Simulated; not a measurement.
# Cu2Ti2S4, r2SCAN +U: a self-consistent calculation at fixed positions

Program: an electronic-structure code (development build), plane waves with its own PAW datasets. The cell is a known structure type with other elements put in, at an estimated volume. It was generated, and needn't be a real material.

## Input

Lengths are in Å, energies in eV and positions fractional. Keys for the starting density, mixing and convergence are left out.

```yaml
crystal:
  lattice:
    - [5.41467593, 0.0, 0.0]
    - [0.0, 5.41467593, 0.0]
    - [0.0, 0.0, 5.3365899]
  atoms:
    - { symbol: Cu, position: [0.0, 0.0, 0.0] }
    - { symbol: Cu, position: [0.5, 0.5, 0.0] }
    - { symbol: Ti, position: [0.5, 0.0, 0.5] }
    - { symbol: Ti, position: [0.0, 0.5, 0.5] }
    - { symbol: S, position: [0.25, 0.25, 0.19] }
    - { symbol: S, position: [0.25, 0.75, 0.81] }
    - { symbol: S, position: [0.75, 0.75, 0.19] }
    - { symbol: S, position: [0.75, 0.25, 0.81] }
kpoints:
  mp_grid: { grid: [4, 4, 4], shift: [0.0, 0.0, 0.0] }
magnetization:
  spin_polarized: true
scf:
  occupations: { method: gaussian, width: 0.2508 }
hamiltonian:
  pseudopotentials: { kind: paw }
  xc: r2scan
  hubbard:
    projectors: atomic
    sites:
      - { species: Cu, l: d, u_eff: 5.36 }
      - { species: Ti, l: d, u_eff: 5.95 }
basis:
  ecutwfc: 500
```

## Result

- Free energy: -21890.8324 eV per cell, -2736.3541 eV per atom (its zero depends on the PAW datasets)
- Energy extrapolated to zero smearing: -21890.7858 eV per cell
- Valence electrons: 86
- k-points at the start of the run: 36 (the crystal's symmetry wasn't imposed)
- Spin: collinear
- Total spin moment of the cell: about 2.2 μB

Electrons near each atom are the smooth valence density's integral over a sphere (radii in Å: Cu 1.40, Ti 1.40, S 1.32). The spheres may overlap, only waves up to 11 Å⁻¹ are summed, and the values aren't ionic charges. The spin moments are the program's own, from other spheres that don't overlap.

| Atom | Electrons | Spin moment, μB |
|---|---|---|
| Cu 1 | 19.29 | -0.13 |
| Cu 2 | 19.29 | -0.13 |
| Ti 3 | 10.61 | 1.40 |
| Ti 4 | 10.61 | 1.40 |
| S 5 | 5.60 | -0.16 |
| S 6 | 5.60 | -0.16 |
| S 7 | 5.60 | -0.16 |
| S 8 | 5.60 | -0.16 |

Long-wave Fourier components of the smooth valence density, as its integral over the cell times exp(-iG·r), in electrons:

| h k l | d, Å | Re | Im |
|---|---|---|---|
| 0 0 1 | 5.337 | 21.9 | 0.00 |
| 1 1 0 | 3.829 | 15.1 | 0.00 |
| 1 -1 0 | 3.829 | 15.1 | 0.00 |
| 1 1 1 | 3.111 | 44.5 | 10.7 |
| 1 1 -1 | 3.111 | 44.5 | -10.7 |
| 1 -1 1 | 3.111 | 44.5 | -10.7 |
| 1 -1 -1 | 3.111 | 44.5 | 10.7 |
| 0 2 0 | 2.707 | 32.4 | 0.00 |
| 2 0 0 | 2.707 | 32.6 | 0.00 |
| 0 0 2 | 2.668 | 34.4 | 0.00 |
| 0 2 1 | 2.414 | 11.7 | 0.00 |
| 0 2 -1 | 2.414 | 11.7 | 0.00 |
| 2 0 1 | 2.414 | 11.5 | 0.00 |
| 2 0 -1 | 2.414 | 11.5 | 0.00 |

This state isn't known to be the ground state.
